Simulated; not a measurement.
# Pd2YbSi2, PBE with spin-orbit coupling: a self-consistent calculation at fixed positions

Program: an electronic-structure code (development build), plane waves with its own PAW datasets. The cell is strained, with displaced atoms. It was generated, and needn't be a real material.

## Input

Lengths are in Å, energies in eV and positions fractional. Keys for the starting density, mixing and convergence are left out.

```yaml
crystal:
  lattice:
    - [0.00366, 4.113345, -0.000553]
    - [4.138627, 0.00366, 0.018725]
    - [2.048586, 2.059168, -4.987936]
  atoms:
    - { symbol: Pd, position: [0.759696, 0.264903, 0.495529] }
    - { symbol: Pd, position: [0.236266, 0.757903, 0.501958] }
    - { symbol: Yb, position: [0.004954, 0.004851, 0.996905] }
    - { symbol: Si, position: [0.388396, 0.375732, 0.245574] }
    - { symbol: Si, position: [0.639097, 0.620546, 0.742877] }
kpoints:
  mp_grid: { grid: [5, 5, 4], shift: [0.5, 0.0, 0.0] }
magnetization:
  noncollinear: true
  spin_orbit: true
scf:
  occupations: { method: fermi_dirac }
hamiltonian:
  pseudopotentials: { kind: paw_fr }
  xc: pbe
basis:
  ecutwfc: 420
```

## Result

- Free energy: -29036.5100 eV per cell, -5807.3020 eV per atom (its zero depends on the PAW datasets)
- Energy extrapolated to zero smearing: -29036.4092 eV per cell
- Valence electrons: 68
- k-points at the start of the run: 51
- Spin: spinor wavefunctions, with every site's spin moment under 0.01 μB

Electrons near each atom are the smooth valence density's integral over a sphere (radii in Å: Pd 1.40, Yb 1.40, Si 1.40). The spheres may overlap, only waves up to 11 Å⁻¹ are summed, and the values aren't ionic charges.

| Atom | Electrons |
|---|---|
| Pd 1 | 17.65 |
| Pd 2 | 17.65 |
| Yb 3 | 21.95 |
| Si 4 | 3.70 |
| Si 5 | 3.78 |

Long-wave Fourier components of the smooth valence density, as its integral over the cell times exp(-iG·r), in electrons:

| h k l | d, Å | Re | Im |
|---|---|---|---|
| 0 0 1 | 4.997 | -10.1 | 0.16 |
| 0 1 0 | 3.836 | 15.3 | -0.56 |
| 0 1 1 | 3.812 | 16.0 | -0.33 |
| 1 0 1 | 3.804 | 14.5 | -0.12 |
| 1 0 0 | 3.803 | 17.9 | -0.33 |
| 1 1 1 | 2.920 | -4.65 | 0.41 |
| 1 -1 0 | 2.915 | -4.62 | -2.15 |
| 0 1 -1 | 2.607 | 16.7 | -0.83 |
| 1 0 2 | 2.589 | 16.4 | 0.12 |
| 1 0 -1 | 2.588 | 13.8 | -0.88 |
| 0 1 2 | 2.584 | 16.1 | 0.19 |
| 1 1 0 | 2.528 | 34.3 | -2.07 |
| 1 -1 1 | 2.525 | 34.3 | 2.13 |
| 1 1 2 | 2.514 | 34.2 | -1.18 |

This state isn't known to be the ground state.
